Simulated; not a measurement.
# Ir2Ni4, PBE: a self-consistent calculation at fixed positions

Program: an electronic-structure code (development build), plane waves with its own PAW datasets. The cell is a known structure type with other elements put in, at an estimated volume. It was generated, and needn't be a real material.

## Input

Lengths are in Å, energies in eV and positions fractional. Keys for the starting density, mixing and convergence are left out.

```yaml
crystal:
  lattice:
    - [1.90028, 3.291379, 0.0]
    - [-1.90028, 3.291379, 0.0]
    - [0.0, 0.0, 4.902288]
  atoms:
    - { symbol: Ir, position: [0.3333, 0.3334, 0.75] }
    - { symbol: Ir, position: [0.6666, 0.6667, 0.25] }
    - { symbol: Ni, position: [0.0, 0.0, 0.0] }
    - { symbol: Ni, position: [0.0, 0.0, 0.5] }
    - { symbol: Ni, position: [0.3333, 0.3334, 0.25] }
    - { symbol: Ni, position: [0.6666, 0.6667, 0.75] }
kpoints:
  mp_grid: { grid: [6, 6, 4], shift: [0.0, 0.0, 0.5] }
magnetization:
  spin_polarized: false
scf:
  occupations: { method: fermi_dirac }
  lower_state_search: "off"
hamiltonian:
  pseudopotentials: { kind: paw }
  xc: pbe
basis:
  ecutwfc: 420
```

## Result

- Free energy: -47225.2279 eV per cell, -7870.8713 eV per atom (its zero depends on the PAW datasets)
- Energy extrapolated to zero smearing: -47225.0802 eV per cell
- Valence electrons: 106
- k-points at the start of the run: 26
- Spin: not polarised

Electrons near each atom are the smooth valence density's integral over a sphere (radii in Å: Ir 1.40, Ni 1.38). The spheres may overlap, only waves up to 11 Å⁻¹ are summed, and the values aren't ionic charges.

| Atom | Electrons |
|---|---|
| Ir 1 | 16.78 |
| Ir 2 | 16.78 |
| Ni 3 | 18.57 |
| Ni 4 | 18.57 |
| Ni 5 | 19.23 |
| Ni 6 | 19.23 |

Long-wave Fourier components of the smooth valence density, as its integral over the cell times exp(-iG·r), in electrons:

| h k l | d, Å | Re | Im |
|---|---|---|---|
| 0 1 0 | 3.291 | 3.39 | 0.01 |
| 1 0 0 | 3.291 | 3.39 | -0.01 |
| 1 1 0 | 3.291 | 3.41 | 0.00 |
| 0 1 1 | 2.733 | -6.86 | 0.00 |
| 0 1 -1 | 2.733 | 6.86 | 0.00 |
| 1 0 1 | 2.733 | -6.86 | 0.00 |
| 1 0 -1 | 2.733 | 6.86 | 0.00 |
| 1 1 1 | 2.733 | 6.86 | 0.00 |
| 1 1 -1 | 2.733 | -6.86 | 0.00 |
| 0 0 2 | 2.451 | -15.6 | 0.00 |
| 0 1 2 | 1.966 | 36.4 | 0.00 |
| 0 1 -2 | 1.966 | 36.4 | 0.00 |
| 1 0 2 | 1.966 | 36.4 | 0.00 |
| 1 0 -2 | 1.966 | 36.4 | 0.00 |

This state isn't known to be the ground state.
